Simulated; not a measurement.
# CdH, PBE: a self-consistent calculation at fixed positions

Program: an electronic-structure code (development build), plane waves with its own PAW datasets. The cell is a known structure type with other elements put in, then strained and with its atoms displaced. It was generated, and needn't be a real material.

## Input

Lengths are in Å, energies in eV and positions fractional. Keys for the starting density, mixing and convergence are left out.

```yaml
crystal:
  lattice:
    - [3.126138, -0.012164, 0.013204]
    - [-0.012164, 3.111474, -0.04372]
    - [0.013204, -0.04372, 3.108253]
  atoms:
    - { symbol: Cd, position: [0.880644, 0.967031, 0.017205] }
    - { symbol: H, position: [0.517303, 0.563158, 0.427902] }
kpoints:
  mp_grid: { grid: [6, 6, 6], shift: [0.5, 0.5, 0.5] }
magnetization:
  spin_polarized: false
scf:
  occupations: { method: fermi_dirac }
  lower_state_search: "off"
hamiltonian:
  pseudopotentials: { kind: paw }
  xc: pbe
basis:
  ecutwfc: 420
```

## Result

- Free energy: -8269.1608 eV per cell, -4134.5804 eV per atom (its zero depends on the PAW datasets)
- Energy extrapolated to zero smearing: -8269.1567 eV per cell
- Valence electrons: 21
- k-points at the start of the run: 108
- Spin: not polarised

Electrons near each atom are the smooth valence density's integral over a sphere (radii in Å: Cd 1.40, H 0.66). The spheres may overlap, only waves up to 11 Å⁻¹ are summed, and the values aren't ionic charges.

| Atom | Electrons |
|---|---|
| Cd 1 | 18.63 |
| H 2 | 0.53 |

Long-wave Fourier components of the smooth valence density, as its integral over the cell times exp(-iG·r), in electrons:

| h k l | d, Å | Re | Im |
|---|---|---|---|
| 1 0 0 | 3.126 | 9.41 | 9.47 |
| 0 1 0 | 3.111 | 12.8 | 3.09 |
| 0 0 1 | 3.107 | 13.0 | -1.78 |
| 0 1 -1 | 2.230 | 10.2 | 2.87 |
| 1 -1 0 | 2.213 | 9.35 | 5.50 |
| 1 0 1 | 2.213 | 8.76 | 6.38 |
| 1 1 0 | 2.196 | 6.32 | 8.18 |
| 1 0 -1 | 2.195 | 7.10 | 7.52 |
| 0 1 1 | 2.168 | 10.6 | 1.03 |
| 1 -1 1 | 1.825 | 7.22 | 3.24 |
| 1 1 -1 | 1.806 | 3.78 | 7.35 |
| 1 1 1 | 1.782 | 4.95 | 5.98 |
| 1 -1 -1 | 1.781 | 6.02 | 4.86 |
| 2 0 0 | 1.563 | 0.66 | 6.30 |

This state isn't known to be the ground state.
